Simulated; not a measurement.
# SeF2Y2, r2SCAN0: a self-consistent calculation at fixed positions

Program: an electronic-structure code (development build), plane waves with its own PAW datasets. The cell is a known structure type with other elements put in, at an estimated volume. It was generated, and needn't be a real material.

## Input

Lengths are in Å, energies in eV and positions fractional. Keys for the starting density, mixing and convergence are left out.

```yaml
crystal:
  lattice:
    - [1.987585, 3.442596, 0.0]
    - [-1.987585, 3.442596, 0.0]
    - [0.0, 0.0, 7.078359]
  atoms:
    - { symbol: Se, position: [0.0, 0.0, 0.0] }
    - { symbol: F, position: [0.3333, 0.3334, 0.62] }
    - { symbol: F, position: [0.6667, 0.6666, 0.38] }
    - { symbol: "Y", position: [0.3333, 0.3334, 0.29] }
    - { symbol: "Y", position: [0.6667, 0.6666, 0.71] }
kpoints:
  mp_grid: { grid: [3, 3, 2], shift: [0, 0, 0] }
magnetization:
  spin_polarized: false
scf:
  occupations: { method: fermi_dirac }
hamiltonian:
  pseudopotentials: { kind: paw }
  xc: r2scan0
basis:
  ecutwfc: 500
```

## Result

The hybrid ran on the mesh above. Its free energy and density were then corrected to a 5×5×3 mesh, by adding the change that an r2SCAN run showed between the two meshes.

- Free energy: -14823.5380 eV per cell, -2964.7076 eV per atom (its zero depends on the PAW datasets)
- Valence electrons: 52
- k-points at the start of the run: 8
- Spin: not polarised

Electrons near each atom are the smooth valence density's integral over a sphere (radii in Å: Se 1.40, F 0.96, Y 1.40). The spheres may overlap, only waves up to 11 Å⁻¹ are summed, and the values aren't ionic charges.

| Atom | Electrons |
|---|---|
| Se 1 | 15.13 |
| F 2 | 6.81 |
| F 3 | 6.81 |
| Y 4 | 8.71 |
| Y 5 | 8.71 |

Long-wave Fourier components of the smooth valence density, as its integral over the cell times exp(-iG·r), in electrons:

| h k l | d, Å | Re | Im |
|---|---|---|---|
| 0 0 1 | 7.078 | 0.41 | 0.00 |
| 0 0 2 | 3.539 | 2.22 | 0.00 |
| 0 1 0 | 3.443 | 0.34 | 0.00 |
| 1 0 0 | 3.443 | 0.35 | 0.00 |
| 1 1 0 | 3.443 | 0.35 | 0.00 |
| 0 1 1 | 3.096 | 14.0 | 0.00 |
| 0 1 -1 | 3.096 | 18.8 | 0.00 |
| 1 0 1 | 3.096 | 14.0 | 0.00 |
| 1 0 -1 | 3.096 | 18.8 | 0.00 |
| 1 1 1 | 3.096 | 18.8 | 0.00 |
| 1 1 -1 | 3.096 | 14.0 | 0.00 |
| 0 1 2 | 2.468 | 7.72 | 0.00 |
| 0 1 -2 | 2.468 | 17.7 | 0.00 |
| 1 0 2 | 2.468 | 7.71 | 0.00 |

This state isn't known to be the ground state.
